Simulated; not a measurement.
# Tl4O2, r2SCAN: a self-consistent calculation at fixed positions

Program: an electronic-structure code (development build), plane waves with its own PAW datasets. The cell is strained, with displaced atoms. It was generated, and needn't be a real material.

## Input

Lengths are in Å, energies in eV and positions fractional. Keys for the starting density, mixing and convergence are left out.

```yaml
crystal:
  lattice:
    - [1.8134, 3.0587, 0.013787]
    - [-1.809138, 3.05624, 0.0136]
    - [-0.00075, -1.981589, 12.908822]
  atoms:
    - { symbol: Tl, position: [0.260381, 0.260945, 0.856354] }
    - { symbol: Tl, position: [0.703011, 0.736874, 0.120703] }
    - { symbol: Tl, position: [0.133536, 0.159802, 0.371306] }
    - { symbol: Tl, position: [0.858654, 0.831417, 0.635279] }
    - { symbol: O, position: [0.486065, 0.32985, 0.253399] }
    - { symbol: O, position: [0.529882, 0.627342, 0.763114] }
kpoints:
  mp_grid: { grid: [6, 6, 2], shift: [0.5, 0.0, 0.5] }
magnetization:
  spin_polarized: false
scf:
  occupations: { method: cold, width: 0.0157 }
  lower_state_search: "off"
hamiltonian:
  pseudopotentials: { kind: paw }
  xc: r2scan
basis:
  ecutwfc: 500
```

## Result

- Free energy: -46969.8835 eV per cell, -7828.3139 eV per atom (its zero depends on the PAW datasets)
- Energy extrapolated to zero smearing: -46969.8835 eV per cell
- Valence electrons: 64
- k-points at the start of the run: 36
- Spin: not polarised

Electrons near each atom are the smooth valence density's integral over a sphere (radii in Å: Tl 1.40, O 0.95). The spheres may overlap, only waves up to 11 Å⁻¹ are summed, and the values aren't ionic charges.

| Atom | Electrons |
|---|---|
| Tl 1 | 11.29 |
| Tl 2 | 11.17 |
| Tl 3 | 11.20 |
| Tl 4 | 11.20 |
| O 5 | 5.53 |
| O 6 | 5.59 |

Long-wave Fourier components of the smooth valence density, as the integral over the cell of the density times exp(-iG·r), in electrons:

| h k l | d, Å | Re | Im |
|---|---|---|---|
| 0 0 1 | 12.918 | 0.32 | 1.52 |
| 0 0 2 | 6.459 | -15.2 | 1.07 |
| 0 0 3 | 4.306 | -0.70 | -3.83 |
| 0 0 4 | 3.229 | -19.4 | -4.77 |
| 1 0 0 | 3.110 | -2.41 | 0.37 |
| 0 1 0 | 3.106 | 0.78 | -0.57 |
| 1 0 -1 | 3.077 | -9.35 | -0.45 |
| 0 1 -1 | 3.073 | -0.11 | 2.27 |
| 1 1 -1 | 3.046 | -1.59 | -0.45 |
| 1 1 0 | 3.024 | -13.6 | -1.51 |
| 1 0 1 | 2.973 | -7.08 | 1.65 |
| 0 1 1 | 2.969 | -11.6 | 0.02 |
| 1 1 -2 | 2.908 | -12.4 | -2.13 |
| 1 0 -2 | 2.889 | -14.9 | 0.09 |

This state isn't known to be the ground state.
